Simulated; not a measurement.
# Bi2Mg2Ba, PBE: a self-consistent calculation at fixed positions

Program: an electronic-structure code (development build), plane waves with its own PAW datasets. The cell matches entry 7221204 of the Crystallography Open Database, at 1.002 times its volume per atom.

## Input

Lengths are in Å, energies in eV and positions fractional. Keys for the starting density, mixing and convergence are left out.

```yaml
crystal:
  lattice:
    - [2.431606, 4.211661, 0.0]
    - [-2.431606, 4.211661, 0.0]
    - [0.0, 0.0, 8.225431]
  atoms:
    - { symbol: Bi, position: [0.3333, 0.3334, 0.2641] }
    - { symbol: Bi, position: [0.6667, 0.6666, 0.7359] }
    - { symbol: Mg, position: [0.3333, 0.3334, 0.6274] }
    - { symbol: Mg, position: [0.6667, 0.6666, 0.3726] }
    - { symbol: Ba, position: [0.0, 0.0, 0.0] }
kpoints:
  mp_grid: { grid: [4, 4, 3], shift: [0.0, 0.0, 0.0] }
magnetization:
  spin_polarized: false
scf:
  occupations: { method: fermi_dirac, width: 0.0228 }
  lower_state_search: "off"
hamiltonian:
  pseudopotentials: { kind: paw }
  xc: pbe
basis:
  ecutwfc: 420
```

## Result

- Free energy: -34593.3287 eV per cell, -6918.6657 eV per atom (its zero depends on the PAW datasets)
- Energy extrapolated to zero smearing: -34593.3287 eV per cell
- Valence electrons: 60
- k-points at the start of the run: 17
- Spin: not polarised

Electrons near each atom are the smooth valence density's integral over a sphere (radii in Å: Bi 1.40, Mg 1.40, Ba 1.40). The spheres may overlap, only waves up to 11 Å⁻¹ are summed, and the values aren't ionic charges.

| Atom | Electrons |
|---|---|
| Bi 1 | 13.04 |
| Bi 2 | 13.04 |
| Mg 3 | 8.85 |
| Mg 4 | 8.85 |
| Ba 5 | 7.36 |

Long-wave Fourier components of the smooth valence density, as its integral over the cell times exp(-iG·r), in electrons:

| h k l | d, Å | Re | Im |
|---|---|---|---|
| 0 0 1 | 8.225 | -7.06 | 0.00 |
| 0 1 0 | 4.212 | -13.3 | 0.00 |
| 1 1 0 | 4.212 | -13.2 | 0.00 |
| 1 0 0 | 4.212 | -13.2 | 0.00 |
| 0 0 2 | 4.113 | -15.8 | 0.00 |
| 0 1 1 | 3.749 | 3.68 | 0.00 |
| 0 1 -1 | 3.749 | 18.4 | 0.00 |
| 1 0 1 | 3.749 | 3.67 | 0.00 |
| 1 0 -1 | 3.749 | 18.3 | 0.00 |
| 1 1 1 | 3.749 | 18.3 | 0.00 |
| 1 1 -1 | 3.749 | 3.67 | 0.00 |
| 0 1 2 | 2.942 | 1.37 | 0.00 |
| 0 1 -2 | 2.942 | 20.9 | 0.00 |
| 1 0 2 | 2.942 | 1.36 | 0.00 |

This state isn't known to be the ground state.
